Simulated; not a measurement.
# Na4Te2, PBE: a self-consistent calculation at fixed positions

Program: an electronic-structure code (development build), plane waves with its own PAW datasets. The cell is disordered. It was generated, and needn't be a real material.

## Input

Lengths are in Å, energies in eV and positions fractional. Keys for the starting density, mixing and convergence are left out.

```yaml
crystal:
  lattice:
    - [4.447711, 4.66953, -0.294339]
    - [-1.958021, 5.437571, 0.126569]
    - [0.243115, -0.890046, 6.680153]
  atoms:
    - { symbol: Na, position: [0.980979, 0.377927, 0.505788] }
    - { symbol: Na, position: [0.219551, 0.883528, 0.131157] }
    - { symbol: Na, position: [0.546666, 0.234195, 0.244286] }
    - { symbol: Na, position: [0.314568, 0.720992, 0.626207] }
    - { symbol: Te, position: [0.627539, 0.08675, 0.740283] }
    - { symbol: Te, position: [0.912625, 0.554001, 0.988175] }
kpoints:
  mp_grid: { grid: [3, 4, 3], shift: [0.0, 0.5, 0.0] }
magnetization:
  spin_polarized: false
scf:
  occupations: { method: fermi_dirac }
  lower_state_search: "off"
hamiltonian:
  pseudopotentials: { kind: paw }
  xc: pbe
basis:
  ecutwfc: 420
```

## Result

- Free energy: -19907.7867 eV per cell, -3317.9645 eV per atom (its zero depends on the PAW datasets)
- Energy extrapolated to zero smearing: -19907.7677 eV per cell
- Valence electrons: 68
- k-points at the start of the run: 18
- Spin: not polarised

Electrons near each atom are the smooth valence density's integral over a sphere (radii in Å: Na 1.40, Te 1.40). The spheres may overlap, only waves up to 11 Å⁻¹ are summed, and the values aren't ionic charges.

| Atom | Electrons |
|---|---|
| Na 1 | 8.16 |
| Na 2 | 8.17 |
| Na 3 | 8.16 |
| Na 4 | 8.17 |
| Te 5 | 13.99 |
| Te 6 | 13.99 |

Long-wave Fourier components of the smooth valence density, as its integral over the cell times exp(-iG·r), in electrons:

| h k l | d, Å | Re | Im |
|---|---|---|---|
| 0 0 1 | 6.681 | 5.30 | 7.27 |
| 1 0 0 | 5.763 | 0.81 | 5.13 |
| 0 1 0 | 5.161 | -1.68 | -2.86 |
| 1 1 0 | 5.119 | -5.54 | 5.35 |
| 1 0 -1 | 4.530 | 14.3 | 8.52 |
| 1 1 -1 | 4.357 | -1.75 | 5.18 |
| 0 1 -1 | 4.232 | 0.78 | 3.98 |
| 1 0 1 | 4.215 | -1.17 | 1.25 |
| 0 1 1 | 3.951 | -4.47 | 10.5 |
| 1 1 1 | 3.822 | -12.8 | -3.07 |
| 0 0 2 | 3.341 | -0.65 | -14.7 |
| 1 -1 0 | 3.208 | -32.9 | -9.40 |
| 2 1 0 | 3.178 | -26.2 | -38.1 |
| 2 1 -1 | 3.018 | -4.24 | 2.45 |

This state isn't known to be the ground state.
